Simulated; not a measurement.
# TbAg2In, revPBE: a self-consistent calculation at fixed positions

Program: an electronic-structure code (development build), plane waves with its own PAW datasets. The cell is a crystal's, with a point defect. It was generated, and needn't be a real material.

## Input

Lengths are in Å, energies in eV and positions fractional. Keys for the starting density, mixing and convergence are left out.

```yaml
crystal:
  lattice:
    - [-0.03869, 3.416992, 3.384211]
    - [3.363804, -0.083553, 3.429074]
    - [3.341287, 3.439338, -0.061036]
  atoms:
    - { symbol: Tb, position: [0.506514, 0.497721, 0.494517] }
    - { symbol: Ag, position: [0.993518, 0.008857, 0.009592] }
    - { symbol: In, position: [0.255969, 0.257818, 0.231681] }
    - { symbol: Ag, position: [0.749685, 0.747843, 0.745755] }
kpoints:
  mp_grid: { grid: [5, 5, 5], shift: [0.0, 0.0, 0.0] }
magnetization:
  spin_polarized: false
scf:
  occupations: { method: tetrahedron }
  lower_state_search: "off"
hamiltonian:
  pseudopotentials: { kind: paw }
  xc: revpbe
basis:
  ecutwfc: 420
```

## Result

- Free energy: -30743.0502 eV per cell, -7685.7626 eV per atom (its zero depends on the PAW datasets)
- Valence electrons: 70
- k-points at the start of the run: 63
- Spin: not polarised

Electrons near each atom are the smooth valence density's integral over a sphere (radii in Å: Tb 1.40, Ag 1.40, In 1.40). The spheres may overlap, only waves up to 11 Å⁻¹ are summed, and the values aren't ionic charges.

| Atom | Electrons |
|---|---|
| Tb 1 | 17.00 |
| Ag 2 | 18.10 |
| In 3 | 11.63 |
| Ag 4 | 18.15 |

Long-wave Fourier components of the smooth valence density, as its integral over the cell times exp(-iG·r), in electrons:

| h k l | d, Å | Re | Im |
|---|---|---|---|
| 0 1 0 | 4.012 | 0.27 | 4.57 |
| 0 0 1 | 3.977 | 1.62 | 4.27 |
| 1 0 0 | 3.945 | 0.60 | 6.77 |
| 1 1 1 | 3.886 | 1.31 | -6.78 |
| 1 0 1 | 3.468 | 4.41 | -1.42 |
| 1 1 0 | 3.436 | 4.38 | -0.03 |
| 0 1 1 | 3.372 | 4.23 | -2.06 |
| 0 1 -1 | 2.479 | 37.4 | -1.31 |
| 1 -1 0 | 2.439 | 36.8 | 0.43 |
| 1 0 -1 | 2.413 | 36.3 | -0.84 |
| 2 1 1 | 2.404 | 36.3 | -0.27 |
| 1 2 1 | 2.400 | 36.2 | -0.69 |
| 1 1 2 | 2.396 | 36.0 | 0.57 |
| 1 -1 1 | 2.112 | 1.13 | 4.41 |

This state isn't known to be the ground state.
